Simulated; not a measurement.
# NdTa2Ge6, PBE: a self-consistent calculation at fixed positions

Program: an electronic-structure code (development build), plane waves with its own PAW datasets. The cell is a crystal's, with a point defect. It was generated, and needn't be a real material.

## Input

Lengths are in Å, energies in eV and positions fractional. Keys for the starting density, mixing and convergence are left out.

```yaml
crystal:
  lattice:
    - [2.592983, 4.496965, -0.005252]
    - [-2.597326, 4.499473, -0.000335]
    - [-0.007586, -0.004977, 8.010132]
  atoms:
    - { symbol: Nd, position: [0.504302, 0.479645, 0.500263] }
    - { symbol: Ta, position: [0.456622, 0.035207, 0.841653] }
    - { symbol: Ta, position: [0.972797, 0.525625, 0.165117] }
    - { symbol: Ge, position: [0.175729, 0.175306, 0.513254] }
    - { symbol: Ge, position: [0.839754, 0.321678, 0.86666] }
    - { symbol: Ge, position: [0.680933, 0.180213, 0.15808] }
    - { symbol: Ge, position: [0.816133, 0.806919, 0.492818] }
    - { symbol: Ge, position: [0.199072, 0.635504, 0.846529] }
    - { symbol: Ge, position: [0.364053, 0.859805, 0.182069] }
kpoints:
  mp_grid: { grid: [4, 4, 3], shift: [0.0, 0.0, 0.0] }
magnetization:
  spin_polarized: false
scf:
  occupations: { method: fermi_dirac }
  lower_state_search: "off"
hamiltonian:
  pseudopotentials: { kind: paw }
  xc: pbe
basis:
  ecutwfc: 420
```

## Result

- Free energy: -52963.6580 eV per cell, -5884.8509 eV per atom (its zero depends on the PAW datasets)
- Energy extrapolated to zero smearing: -52963.3454 eV per cell
- Valence electrons: 124
- k-points at the start of the run: 26
- Spin: not polarised

Electrons near each atom are the smooth valence density's integral over a sphere (radii in Å: Nd 1.40, Ta 1.40, Ge 1.40). The spheres may overlap, only waves up to 11 Å⁻¹ are summed, and the values aren't ionic charges.

| Atom | Electrons |
|---|---|
| Nd 1 | 11.67 |
| Ta 2 | 10.89 |
| Ta 3 | 10.89 |
| Ge 4 | 12.83 |
| Ge 5 | 12.85 |
| Ge 6 | 12.82 |
| Ge 7 | 12.79 |
| Ge 8 | 12.78 |
| Ge 9 | 12.80 |

Long-wave Fourier components of the smooth valence density, as its integral over the cell times exp(-iG·r), in electrons:

| h k l | d, Å | Re | Im |
|---|---|---|---|
| 0 0 1 | 8.010 | 2.58 | -2.15 |
| 1 1 0 | 4.498 | -2.79 | -3.26 |
| 0 1 0 | 4.498 | -0.77 | -4.54 |
| 1 0 0 | 4.494 | -2.14 | 0.14 |
| 0 0 2 | 4.005 | 6.32 | 2.38 |
| 1 1 -1 | 3.924 | 10.9 | -2.11 |
| 0 1 1 | 3.923 | 2.12 | -9.09 |
| 1 0 -1 | 3.923 | -7.48 | -2.65 |
| 1 1 1 | 3.920 | 6.27 | 0.59 |
| 0 1 -1 | 3.920 | -5.86 | 1.95 |
| 1 0 1 | 3.915 | 6.44 | 5.21 |
| 1 0 -2 | 2.993 | 1.97 | -0.54 |
| 1 1 -2 | 2.993 | -4.46 | -1.81 |
| 0 1 2 | 2.993 | -1.80 | -10.7 |

This state isn't known to be the ground state.
